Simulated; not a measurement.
# Br6TeK2, PBE: a self-consistent calculation at fixed positions

Program: an electronic-structure code (development build), plane waves with its own PAW datasets. The cell is disordered. It was generated, and needn't be a real material.

## Input

Lengths are in Å, energies in eV and positions fractional. Keys for the starting density, mixing and convergence are left out.

```yaml
crystal:
  lattice:
    - [7.911648, 0.605398, 0.546403]
    - [-1.113708, 7.090058, 1.039476]
    - [0.194133, 0.771017, 6.220155]
  atoms:
    - { symbol: Br, position: [0.993684, 0.066294, 0.638566] }
    - { symbol: Br, position: [0.878559, 0.404659, 0.802959] }
    - { symbol: Br, position: [0.509155, 0.939386, 0.649994] }
    - { symbol: Br, position: [0.34077, 0.309446, 0.532206] }
    - { symbol: Br, position: [0.203665, 0.667266, 0.628695] }
    - { symbol: Br, position: [0.794063, 0.337394, 0.324479] }
    - { symbol: Te, position: [0.499709, 0.494902, 0.888485] }
    - { symbol: K, position: [0.22441, 0.03647, 0.114611] }
    - { symbol: K, position: [0.711489, 0.839158, 0.153321] }
kpoints:
  mp_grid: { grid: [3, 3, 3], shift: [0.0, 0.0, 0.5] }
magnetization:
  spin_polarized: false
scf:
  occupations: { method: fermi_dirac }
  lower_state_search: "off"
hamiltonian:
  pseudopotentials: { kind: paw }
  xc: pbe
basis:
  ecutwfc: 420
```

## Result

- Free energy: -26757.5419 eV per cell, -2973.0602 eV per atom (its zero depends on the PAW datasets)
- Energy extrapolated to zero smearing: -26757.3840 eV per cell
- Valence electrons: 76
- k-points at the start of the run: 14
- Spin: not polarised

Electrons near each atom are the smooth valence density's integral over a sphere (radii in Å: Br 1.40, Te 1.40, K 1.40). The spheres may overlap, only waves up to 11 Å⁻¹ are summed, and the values aren't ionic charges.

| Atom | Electrons |
|---|---|
| Br 1 | 5.94 |
| Br 2 | 5.85 |
| Br 3 | 5.92 |
| Br 4 | 5.89 |
| Br 5 | 5.90 |
| Br 6 | 5.90 |
| Te 7 | 13.78 |
| K 8 | 7.78 |
| K 9 | 7.77 |

Long-wave Fourier components of the smooth valence density, as its integral over the cell times exp(-iG·r), in electrons:

| h k l | d, Å | Re | Im |
|---|---|---|---|
| 1 0 0 | 7.867 | -10.5 | -0.38 |
| 0 1 0 | 6.972 | -4.82 | -4.82 |
| 0 0 1 | 6.007 | 2.90 | 12.4 |
| 1 -1 0 | 5.499 | 10.4 | 0.61 |
| 0 1 1 | 5.306 | -4.78 | -7.19 |
| 1 0 1 | 5.107 | -1.77 | -0.12 |
| 1 1 0 | 4.976 | 8.62 | -8.69 |
| 1 0 -1 | 4.499 | -13.2 | 9.38 |
| 1 1 1 | 4.481 | 1.44 | 3.49 |
| 1 -1 -1 | 4.321 | 16.4 | -3.70 |
| 0 1 -1 | 4.047 | -5.05 | 14.8 |
| 2 0 0 | 3.933 | -0.23 | 2.92 |
| 1 -1 1 | 3.834 | 8.28 | -3.82 |
| 2 -1 0 | 3.583 | -19.2 | -5.54 |

This state isn't known to be the ground state.
